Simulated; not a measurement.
# BaSm2CoO5, PBE: a self-consistent calculation at fixed positions

Program: an electronic-structure code (development build), plane waves with its own PAW datasets. The cell is disordered. It was generated, and needn't be a real material.

## Input

Lengths are in Å, energies in eV and positions fractional. Keys for the starting density, mixing and convergence are left out.

```yaml
crystal:
  lattice:
    - [5.89528, 0.147404, -0.254699]
    - [1.328544, 5.271445, -0.067582]
    - [0.880731, -0.184629, 4.792222]
  atoms:
    - { symbol: Ba, position: [0.876115, 0.847311, 0.849353] }
    - { symbol: Sm, position: [0.268898, 0.570923, 0.282615] }
    - { symbol: Sm, position: [0.307039, 0.151534, 0.774716] }
    - { symbol: Co, position: [0.71465, 0.642514, 0.374258] }
    - { symbol: O, position: [0.596024, 0.160932, 0.237737] }
    - { symbol: O, position: [0.90951, 0.386929, 0.65067] }
    - { symbol: O, position: [0.790066, 0.331083, 0.031882] }
    - { symbol: O, position: [0.626443, 0.34711, 0.57985] }
    - { symbol: O, position: [0.450824, 0.61465, 0.794855] }
kpoints:
  mp_grid: { grid: [3, 4, 4], shift: [0.0, 0.5, 0.5] }
magnetization:
  spin_polarized: false
scf:
  occupations: { method: fermi_dirac }
  lower_state_search: "off"
hamiltonian:
  pseudopotentials: { kind: paw }
  xc: pbe
basis:
  ecutwfc: 420
```

## Result

- Free energy: -30383.9119 eV per cell, -3375.9902 eV per atom (its zero depends on the PAW datasets)
- Energy extrapolated to zero smearing: -30383.0831 eV per cell
- Valence electrons: 89
- k-points at the start of the run: 24
- Spin: not polarised

Electrons near each atom are the smooth valence density's integral over a sphere (radii in Å: Ba 1.40, Sm 1.40, Co 1.39, O 0.95). The spheres may overlap, only waves up to 11 Å⁻¹ are summed, and the values aren't ionic charges.

| Atom | Electrons |
|---|---|
| Ba 1 | 7.49 |
| Sm 2 | 13.74 |
| Sm 3 | 13.70 |
| Co 4 | 16.46 |
| O 5 | 5.42 |
| O 6 | 5.49 |
| O 7 | 5.38 |
| O 8 | 5.46 |
| O 9 | 5.46 |

Long-wave Fourier components of the smooth valence density, as its integral over the cell times exp(-iG·r), in electrons:

| h k l | d, Å | Re | Im |
|---|---|---|---|
| 1 0 0 | 5.626 | -12.1 | 8.84 |
| 0 1 0 | 5.232 | -20.9 | -1.25 |
| 0 0 1 | 4.825 | -8.05 | 0.17 |
| 1 1 0 | 4.488 | -2.75 | -3.41 |
| 1 0 1 | 3.954 | 11.9 | -3.27 |
| 0 1 -1 | 3.627 | -1.71 | -18.7 |
| 0 1 1 | 3.472 | 24.6 | 6.88 |
| 1 0 -1 | 3.428 | -4.16 | -10.3 |
| 1 1 1 | 3.421 | 13.3 | 1.66 |
| 1 -1 0 | 3.398 | 6.41 | -8.17 |
| 1 1 -1 | 3.167 | -4.15 | 9.92 |
| 1 -1 1 | 2.942 | 2.22 | 8.99 |
| 2 1 0 | 2.818 | 10.1 | -2.98 |
| 2 0 0 | 2.813 | -21.8 | 5.53 |

This state isn't known to be the ground state.
